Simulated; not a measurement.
# Ti2N2Br2, a composed functional: a self-consistent calculation at fixed positions

Program: an electronic-structure code (development build), plane waves with its own PAW datasets. The cell is strained, with displaced atoms. It was generated, and needn't be a real material.

## Input

Lengths are in Å, energies in eV and positions fractional. Keys for the starting density, mixing and convergence are left out.

```yaml
crystal:
  lattice:
    - [3.890957, 0.006438, 0.052416]
    - [0.005491, 3.470235, 0.102054]
    - [0.111212, 0.253901, 7.922072]
  atoms:
    - { symbol: Ti, position: [0.993016, 0.515414, 0.08103], spin: 1.0 }
    - { symbol: Ti, position: [0.495079, 0.969911, 0.921032], spin: 1.0 }
    - { symbol: "N", position: [0.994508, 0.985993, 0.959603] }
    - { symbol: "N", position: [0.492879, 0.503607, 0.061417] }
    - { symbol: Br, position: [0.009165, 0.98255, 0.331972] }
    - { symbol: Br, position: [0.50176, 0.47564, 0.674218] }
kpoints:
  mp_grid: { grid: [3, 3, 1], shift: [0, 0, 0] }
magnetization:
  spin_polarized: true
scf:
  occupations: { method: fermi_dirac }
hamiltonian:
  pseudopotentials: { kind: paw }
  xc: { exchange: pbe, correlation: pbe, exx: { coeff: 0.415 } }
basis:
  ecutwfc: 420
```

## Result

The hybrid ran on the mesh above. Its free energy and density were then corrected to a 5×5×3 mesh, by adding the change that a PBE run showed between the two meshes.

- Free energy: -11347.1440 eV per cell, -1891.1907 eV per atom (its zero depends on the PAW datasets)
- Valence electrons: 48
- k-points at the start of the run: 5
- Spin: collinear, with every site's spin moment under 0.01 μB

Electrons near each atom are the smooth valence density's integral over a sphere (radii in Å: Ti 1.40, N 1.02, Br 1.40). The spheres may overlap, only waves up to 11 Å⁻¹ are summed, and the values aren't ionic charges.

| Atom | Electrons |
|---|---|
| Ti 1 | 11.76 |
| Ti 2 | 11.54 |
| N 3 | 5.17 |
| N 4 | 5.11 |
| Br 5 | 6.14 |
| Br 6 | 6.14 |

Long-wave Fourier components of the smooth valence density, as the integral over the cell of the density times exp(-iG·r), in electrons:

| h k l | d, Å | Re | Im |
|---|---|---|---|
| 0 0 1 | 7.909 | 22.1 | -0.65 |
| 0 0 2 | 3.954 | 11.0 | -0.78 |
| 1 0 0 | 3.890 | 0.02 | -0.14 |
| 1 0 1 | 3.529 | -0.05 | -11.5 |
| 0 1 0 | 3.465 | -0.09 | 2.56 |
| 1 0 -1 | 3.453 | 0.02 | 11.5 |
| 0 1 1 | 3.248 | 0.37 | 6.07 |
| 0 1 -1 | 3.105 | -0.41 | -1.47 |
| 1 0 2 | 2.812 | 0.95 | -3.31 |
| 1 0 -2 | 2.736 | 0.14 | 3.61 |
| 0 1 2 | 2.689 | -0.33 | 19.8 |
| 0 0 3 | 2.636 | 8.78 | -1.00 |
| 1 1 0 | 2.590 | -2.11 | -0.17 |
| 1 -1 0 | 2.585 | -2.17 | -0.54 |

This state isn't known to be the ground state. A hybrid can settle in a wrong state on a partly filled d or f shell, so these values are doubtful.
